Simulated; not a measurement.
# Pd2H8Rb3, RPBE: a self-consistent calculation at fixed positions

Program: an electronic-structure code (development build), plane waves with its own PAW datasets. The cell is a crystal's, with a point defect. It was generated, and needn't be a real material.

## Input

Lengths are in Å, energies in eV and positions fractional. Keys for the starting density, mixing and convergence are left out.

```yaml
crystal:
  lattice:
    - [5.933393, -0.052752, -0.055481]
    - [-0.052752, 5.827896, 0.114775]
    - [-0.080884, 0.167327, 8.496448]
  atoms:
    - { symbol: Pd, position: [0.984147, 0.025597, 0.011816] }
    - { symbol: Pd, position: [0.529726, 0.511013, 0.478049] }
    - { symbol: H, position: [0.167423, 0.214162, 0.991822] }
    - { symbol: H, position: [0.311477, 0.728307, 0.515797] }
    - { symbol: H, position: [0.770478, 0.815668, 0.992647] }
    - { symbol: H, position: [0.682548, 0.328408, 0.505935] }
    - { symbol: H, position: [0.018334, 0.981983, 0.210178] }
    - { symbol: H, position: [0.492428, 0.513324, 0.691146] }
    - { symbol: H, position: [0.50841, 0.508713, 0.302226] }
    - { symbol: H, position: [0.958006, 0.982721, 0.787209] }
    - { symbol: Rb, position: [0.015093, 0.499044, 0.258104] }
    - { symbol: Rb, position: [0.010833, 0.494749, 0.75859] }
    - { symbol: Rb, position: [0.484138, 0.975822, 0.755004] }
kpoints:
  mp_grid: { grid: [3, 3, 2], shift: [0.5, 0.5, 0.0] }
magnetization:
  spin_polarized: false
scf:
  occupations: { method: fermi_dirac }
  lower_state_search: "off"
hamiltonian:
  pseudopotentials: { kind: paw }
  xc: rpbe
basis:
  ecutwfc: 420
```

## Result

- Free energy: -23910.3850 eV per cell, -1839.2604 eV per atom (its zero depends on the PAW datasets)
- Energy extrapolated to zero smearing: -23910.2531 eV per cell
- Valence electrons: 71
- k-points at the start of the run: 10
- Spin: not polarised

Electrons near each atom are the smooth valence density's integral over a sphere (radii in Å: Pd 1.40, H 0.66, Rb 1.40). The spheres may overlap, only waves up to 11 Å⁻¹ are summed, and the values aren't ionic charges.

| Atom | Electrons |
|---|---|
| Pd 1 | 17.46 |
| Pd 2 | 17.70 |
| H 3 | 0.74 |
| H 4 | 0.61 |
| H 5 | 0.64 |
| H 6 | 0.82 |
| H 7 | 0.64 |
| H 8 | 0.63 |
| H 9 | 0.76 |
| H 10 | 0.60 |
| Rb 11 | 7.46 |
| Rb 12 | 7.47 |
| Rb 13 | 7.47 |

Long-wave Fourier components of the smooth valence density, as its integral over the cell times exp(-iG·r), in electrons:

| h k l | d, Å | Re | Im |
|---|---|---|---|
| 0 0 1 | 8.490 | 0.22 | 4.45 |
| 1 0 0 | 5.932 | 6.95 | 2.97 |
| 0 1 0 | 5.824 | -7.09 | -0.23 |
| 1 0 -1 | 4.905 | 31.2 | 4.32 |
| 0 1 1 | 4.893 | 31.4 | 3.65 |
| 1 0 1 | 4.821 | 32.6 | -6.43 |
| 0 1 -1 | 4.717 | 32.8 | -10.7 |
| 0 0 2 | 4.245 | 10.8 | 3.20 |
| 1 -1 0 | 4.192 | 14.5 | 3.71 |
| 1 1 0 | 4.120 | 14.5 | -5.41 |
| 1 -1 -1 | 3.822 | 3.10 | 13.9 |
| 1 1 1 | 3.729 | -2.24 | -5.12 |
| 1 -1 1 | 3.699 | 1.68 | -2.23 |
| 1 1 -1 | 3.685 | -3.70 | 10.4 |

This state isn't known to be the ground state.
